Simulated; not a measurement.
# Ca2F2, PBE: a self-consistent calculation at fixed positions

Program: an electronic-structure code (development build), plane waves with its own PAW datasets. The cell is a known structure type with other elements put in, at an estimated volume. It was generated, and needn't be a real material.

## Input

Lengths are in Å, energies in eV and positions fractional. Keys for the starting density, mixing and convergence are left out.

```yaml
crystal:
  lattice:
    - [3.39926, 0.0, 0.0]
    - [0.0, 3.39926, 0.0]
    - [0.0, 0.0, 6.056173]
  atoms:
    - { symbol: Ca, position: [0.0, 0.5, 0.146] }
    - { symbol: Ca, position: [0.5, 0.0, 0.854] }
    - { symbol: F, position: [0.0, 0.5, 0.695] }
    - { symbol: F, position: [0.5, 0.0, 0.305] }
kpoints:
  mp_grid: { grid: [5, 5, 3], shift: [0.0, 0.0, 0.0] }
magnetization:
  spin_polarized: false
scf:
  occupations: { method: methfessel_paxton, width: 0.2059 }
  lower_state_search: "off"
hamiltonian:
  pseudopotentials: { kind: paw }
  xc: pbe
basis:
  ecutwfc: 420
```

## Result

- Free energy: -5252.6310 eV per cell, -1313.1577 eV per atom (its zero depends on the PAW datasets)
- Energy extrapolated to zero smearing: -5252.6261 eV per cell
- Valence electrons: 34
- k-points at the start of the run: 12
- Spin: not polarised

Electrons near each atom are the smooth valence density's integral over a sphere (radii in Å: Ca 1.40, F 0.96). The spheres may overlap, only waves up to 11 Å⁻¹ are summed, and the values aren't ionic charges.

| Atom | Electrons |
|---|---|
| Ca 1 | 8.62 |
| Ca 2 | 8.62 |
| F 3 | 6.66 |
| F 4 | 6.66 |

Long-wave Fourier components of the smooth valence density, as its integral over the cell times exp(-iG·r), in electrons:

| h k l | d, Å | Re | Im |
|---|---|---|---|
| 0 0 1 | 6.056 | 5.70 | 0.00 |
| 0 0 2 | 3.028 | -11.3 | 0.00 |
| 0 1 1 | 2.964 | 0.00 | -1.47 |
| 0 1 -1 | 2.964 | 0.00 | 1.47 |
| 1 0 1 | 2.964 | 0.00 | 1.47 |
| 1 0 -1 | 2.964 | 0.00 | -1.47 |
| 1 1 0 | 2.404 | -18.4 | 0.00 |
| 1 -1 0 | 2.404 | -18.4 | 0.00 |
| 0 1 2 | 2.261 | 0.00 | 14.0 |
| 0 1 -2 | 2.261 | 0.00 | -14.0 |
| 1 0 2 | 2.261 | 0.00 | -14.0 |
| 1 0 -2 | 2.261 | 0.00 | 14.0 |
| 1 1 1 | 2.234 | -1.96 | 0.00 |
| 1 1 -1 | 2.234 | -1.96 | 0.00 |

This state isn't known to be the ground state.
